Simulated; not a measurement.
# CaSnCu, PBE: a self-consistent calculation at fixed positions

Program: an electronic-structure code (development build), plane waves with its own PAW datasets. The cell is a known structure type with other elements put in, then strained and with its atoms displaced. It was generated, and needn't be a real material.

## Input

Lengths are in Å, energies in eV and positions fractional. Keys for the starting density, mixing and convergence are left out.

```yaml
crystal:
  lattice:
    - [-0.001723, 3.362267, 3.353732]
    - [3.302053, 0.027733, 3.324276]
    - [3.37238, 3.403139, -0.042594]
  atoms:
    - { symbol: Ca, position: [0.001686, 0.020516, 0.99197] }
    - { symbol: Sn, position: [0.269124, 0.198179, 0.270908] }
    - { symbol: Cu, position: [0.47981, 0.496926, 0.505025] }
kpoints:
  mp_grid: { grid: [5, 5, 5], shift: [0.5, 0.5, 0.5] }
magnetization:
  spin_polarized: false
scf:
  occupations: { method: fermi_dirac }
  lower_state_search: "off"
hamiltonian:
  pseudopotentials: { kind: paw }
  xc: pbe
basis:
  ecutwfc: 420
```

## Result

- Free energy: -14466.2216 eV per cell, -4822.0739 eV per atom (its zero depends on the PAW datasets)
- Energy extrapolated to zero smearing: -14466.1811 eV per cell
- Valence electrons: 43
- k-points at the start of the run: 63
- Spin: not polarised

Electrons near each atom are the smooth valence density's integral over a sphere (radii in Å: Ca 1.40, Sn 1.40, Cu 1.40). The spheres may overlap, only waves up to 11 Å⁻¹ are summed, and the values aren't ionic charges.

| Atom | Electrons |
|---|---|
| Ca 1 | 8.54 |
| Sn 2 | 12.41 |
| Cu 3 | 18.28 |

Long-wave Fourier components of the smooth valence density, as its integral over the cell times exp(-iG·r), in electrons:

| h k l | d, Å | Re | Im |
|---|---|---|---|
| 0 0 1 | 3.934 | -10.7 | -9.03 |
| 1 0 0 | 3.871 | -10.4 | -11.9 |
| 1 1 1 | 3.868 | -9.99 | 7.38 |
| 0 1 0 | 3.825 | -6.20 | -10.4 |
| 1 0 1 | 3.368 | 12.6 | 3.93 |
| 1 1 0 | 3.360 | 12.4 | -0.45 |
| 0 1 1 | 3.337 | 12.5 | -2.38 |
| 1 1 2 | 2.395 | 23.8 | 0.54 |
| 1 0 -1 | 2.393 | 23.7 | 1.83 |
| 0 1 -1 | 2.383 | 23.0 | 2.66 |
| 2 1 1 | 2.374 | 23.3 | 2.33 |
| 1 -1 0 | 2.347 | 22.8 | -0.82 |
| 1 2 1 | 2.343 | 22.7 | 3.18 |
| 1 0 2 | 2.046 | -5.80 | 4.50 |

This state isn't known to be the ground state.
